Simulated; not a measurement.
# K4Cu2Sb2, a composed functional: a self-consistent calculation at fixed positions

Program: an electronic-structure code (development build), plane waves with its own PAW datasets. The cell is a known structure type with other elements put in, at an estimated volume. It was generated, and needn't be a real material.

## Input

Lengths are in Å, energies in eV and positions fractional. Keys for the starting density, mixing and convergence are left out.

```yaml
crystal:
  lattice:
    - [5.07515, 4.02998, 0.0]
    - [5.07515, -4.02998, 0.0]
    - [0.0, 0.0, -6.105736]
  atoms:
    - { symbol: K, position: [0.6822, 0.9744, 0.76] }
    - { symbol: K, position: [0.3178, 0.0256, 0.26] }
    - { symbol: K, position: [0.9744, 0.6822, 0.24] }
    - { symbol: K, position: [0.0256, 0.3178, 0.74] }
    - { symbol: Cu, position: [0.5023, 0.5023, 0.0] }
    - { symbol: Cu, position: [0.4977, 0.4977, 0.5] }
    - { symbol: Sb, position: [0.237, 0.763, 0.75] }
    - { symbol: Sb, position: [0.763, 0.237, 0.25] }
kpoints:
  mp_grid: { grid: [3, 3, 3], shift: [0.0, 0.0, 0.5] }
magnetization:
  spin_polarized: false
scf:
  occupations: { method: gaussian, width: 0.0189 }
  lower_state_search: "off"
hamiltonian:
  pseudopotentials: { kind: paw }
  xc: { exchange: r2scan, correlation: pbe }
basis:
  ecutwfc: 500
```

## Result

- Free energy: -32431.8955 eV per cell, -4053.9869 eV per atom (its zero depends on the PAW datasets)
- Energy extrapolated to zero smearing: -32431.8955 eV per cell
- Valence electrons: 104
- k-points at the start of the run: 8
- Spin: not polarised

Electrons near each atom are the smooth valence density's integral over a sphere (radii in Å: K 1.40, Cu 1.40, Sb 1.40). The spheres may overlap, only waves up to 11 Å⁻¹ are summed, and the values aren't ionic charges.

| Atom | Electrons |
|---|---|
| K 1 | 7.86 |
| K 2 | 7.86 |
| K 3 | 7.86 |
| K 4 | 7.86 |
| Cu 5 | 18.32 |
| Cu 6 | 18.32 |
| Sb 7 | 13.21 |
| Sb 8 | 13.21 |

Long-wave Fourier components of the smooth valence density, as the integral over the cell of the density times exp(-iG·r), in electrons:

| h k l | d, Å | Re | Im |
|---|---|---|---|
| 0 1 0 | 6.312 | -24.7 | 0.00 |
| 1 0 0 | 6.312 | -24.7 | 0.00 |
| 1 1 0 | 5.075 | 43.6 | 0.00 |
| 0 1 1 | 4.388 | -13.3 | 1.36 |
| 0 1 -1 | 4.388 | 13.3 | 1.36 |
| 1 0 1 | 4.388 | 13.3 | 1.36 |
| 1 0 -1 | 4.388 | -13.3 | 1.36 |
| 1 -1 0 | 4.030 | 3.98 | 0.00 |
| 1 1 1 | 3.903 | 0.00 | 0.35 |
| 1 1 -1 | 3.903 | 0.00 | 0.35 |
| 1 -1 1 | 3.363 | -18.1 | 0.00 |
| 1 -1 -1 | 3.363 | 18.1 | 0.00 |
| 0 2 0 | 3.156 | 14.7 | 0.00 |
| 2 0 0 | 3.156 | 14.7 | 0.00 |

This state isn't known to be the ground state.
